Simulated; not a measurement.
# Si2Fe2Te2, a composed functional: a self-consistent calculation at fixed positions

Program: an electronic-structure code (development build), plane waves with its own PAW datasets. The cell is a known structure type with other elements put in, at an estimated volume. It was generated, and needn't be a real material.

## Input

Lengths are in Å, energies in eV and positions fractional. Keys for the starting density, mixing and convergence are left out.

```yaml
crystal:
  lattice:
    - [3.58792762, 0.0, 0.0]
    - [0.0, 3.58792762, 0.0]
    - [0.0, 0.0, 9.23123782]
  atoms:
    - { symbol: Si, position: [0.0, 0.0, 0.0], spin: 0.0 }
    - { symbol: Si, position: [0.5, 0.5, 0.0], spin: 0.0 }
    - { symbol: Fe, position: [0.0, 0.5, 0.225], spin: 4.0 }
    - { symbol: Fe, position: [0.5, 0.0, 0.775], spin: 4.0 }
    - { symbol: Te, position: [0.0, 0.5, 0.636], spin: 0.0 }
    - { symbol: Te, position: [0.5, 0.0, 0.364], spin: 0.0 }
kpoints:
  mp_grid: { grid: [5, 5, 2], shift: [0, 0, 0] }
magnetization:
  spin_polarized: true
scf:
  occupations: { method: fermi_dirac, width: 0.0149 }
hamiltonian:
  pseudopotentials: { kind: paw }
  xc: { exchange: pbe, correlation: pbe, exx: { coeff: 0.139 } }
basis:
  ecutwfc: 420
```

## Result

- Free energy: -24193.9392 eV per cell, -4032.3232 eV per atom (its zero depends on the PAW datasets)
- Energy extrapolated to zero smearing: -24193.9392 eV per cell
- Valence electrons: 72
- k-points at the start of the run: 12
- Spin: collinear
- Total spin moment of the cell: about 7.1 μB

Electrons near each atom are the smooth valence density's integral over a sphere (radii in Å: Si 1.40, Fe 1.40, Te 1.40). The spheres may overlap, only waves up to 11 Å⁻¹ are summed, and the values aren't ionic charges. The spin moments are the program's own, from other spheres that don't overlap.

| Atom | Electrons | Spin moment, μB |
|---|---|---|
| Si 1 | 3.36 | 0.06 |
| Si 2 | 3.36 | 0.06 |
| Fe 3 | 15.19 | 3.33 |
| Fe 4 | 15.19 | 3.33 |
| Te 5 | 14.07 | 0.08 |
| Te 6 | 14.07 | 0.08 |

Long-wave Fourier components of the smooth valence density, as its integral over the cell times exp(-iG·r), in electrons:

| h k l | d, Å | Re | Im |
|---|---|---|---|
| 0 0 1 | 9.231 | -7.84 | 0.00 |
| 0 0 2 | 4.616 | -24.6 | 0.00 |
| 0 1 1 | 3.344 | 0.00 | 8.20 |
| 0 1 -1 | 3.344 | 0.00 | -8.20 |
| 1 0 1 | 3.344 | 0.00 | -8.20 |
| 1 0 -1 | 3.344 | 0.00 | 8.20 |
| 0 0 3 | 3.077 | 7.72 | 0.00 |
| 0 1 2 | 2.833 | 0.00 | 24.5 |
| 0 1 -2 | 2.833 | 0.00 | -24.5 |
| 1 0 2 | 2.833 | 0.00 | -24.5 |
| 1 0 -2 | 2.833 | 0.00 | 24.5 |
| 1 1 0 | 2.537 | -35.2 | 0.00 |
| 1 -1 0 | 2.537 | -35.2 | 0.00 |
| 1 1 1 | 2.446 | 7.77 | 0.00 |

This state isn't known to be the ground state.
